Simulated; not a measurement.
# CsNiPr2O5, PBE: a self-consistent calculation at fixed positions

Program: an electronic-structure code (development build), plane waves with its own PAW datasets. The cell is a known structure type with other elements put in, at an estimated volume. It was generated, and needn't be a real material.

## Input

Lengths are in Å, energies in eV and positions fractional. Keys for the starting density, mixing and convergence are left out.

```yaml
crystal:
  lattice:
    - [0.0, 6.16850682, 0.0]
    - [3.96702871, 0.0, 0.0]
    - [1.98351435, 3.08425341, -6.05215233]
  atoms:
    - { symbol: Cs, position: [0.0, 0.0, 0.0] }
    - { symbol: Ni, position: [0.5, 0.5, 0.0], spin: 2.0 }
    - { symbol: Pr, position: [0.7026, 0.2026, 0.5948], spin: 2.0 }
    - { symbol: Pr, position: [0.2974, 0.7974, 0.4052], spin: 2.0 }
    - { symbol: O, position: [0.115, 0.356, 0.288] }
    - { symbol: O, position: [0.597, 0.356, 0.288] }
    - { symbol: O, position: [0.885, 0.644, 0.712] }
    - { symbol: O, position: [0.403, 0.644, 0.712] }
    - { symbol: O, position: [0.5, 0.0, 0.0] }
kpoints:
  mp_grid: { grid: [4, 5, 3], shift: [0.0, 0.0, 0.0] }
magnetization:
  spin_polarized: true
scf:
  occupations: { method: tetrahedron }
hamiltonian:
  pseudopotentials: { kind: paw }
  xc: pbe
basis:
  ecutwfc: 420
```

## Result

- Free energy: -28224.3947 eV per cell, -3136.0439 eV per atom (its zero depends on the PAW datasets)
- Valence electrons: 83
- k-points at the start of the run: 31
- Spin: collinear
- Total spin moment of the cell: about -1.0 μB

Electrons near each atom are the smooth valence density's integral over a sphere (radii in Å: Cs 1.40, Ni 1.38, Pr 1.40, O 0.95). The spheres may overlap, only waves up to 11 Å⁻¹ are summed, and the values aren't ionic charges. The spin moments are the program's own, from other spheres that don't overlap.

| Atom | Electrons | Spin moment, μB |
|---|---|---|
| Cs 1 | 6.75 | 0.00 |
| Ni 2 | 17.41 | 1.53 |
| Pr 3 | 10.32 | -1.60 |
| Pr 4 | 10.32 | -1.60 |
| O 5 | 5.55 | 0.16 |
| O 6 | 5.55 | 0.16 |
| O 7 | 5.55 | 0.16 |
| O 8 | 5.55 | 0.16 |
| O 9 | 5.65 | 0.18 |

Long-wave Fourier components of the smooth valence density, as its integral over the cell times exp(-iG·r), in electrons:

| h k l | d, Å | Re | Im |
|---|---|---|---|
| 0 0 1 | 6.052 | 6.79 | 0.00 |
| 1 0 0 | 5.496 | -22.0 | 0.00 |
| 1 0 1 | 5.496 | -22.0 | 0.00 |
| 0 1 0 | 3.770 | -13.6 | 0.00 |
| 0 1 1 | 3.770 | -13.6 | 0.00 |
| 1 0 2 | 3.377 | -4.02 | 0.00 |
| 1 0 -1 | 3.377 | -4.02 | 0.00 |
| 1 -1 0 | 3.337 | 1.12 | 0.00 |
| 1 1 1 | 3.337 | 1.12 | 0.00 |
| 2 0 1 | 3.084 | 14.6 | 0.00 |
| 0 0 2 | 3.026 | 9.14 | 0.00 |
| 1 1 0 | 2.922 | 20.4 | 0.00 |
| 1 1 2 | 2.922 | 20.4 | 0.00 |
| 1 -1 1 | 2.922 | 20.4 | 0.00 |

This state isn't known to be the ground state. An open f shell has many self-consistent states, and a run often ends in a higher one.
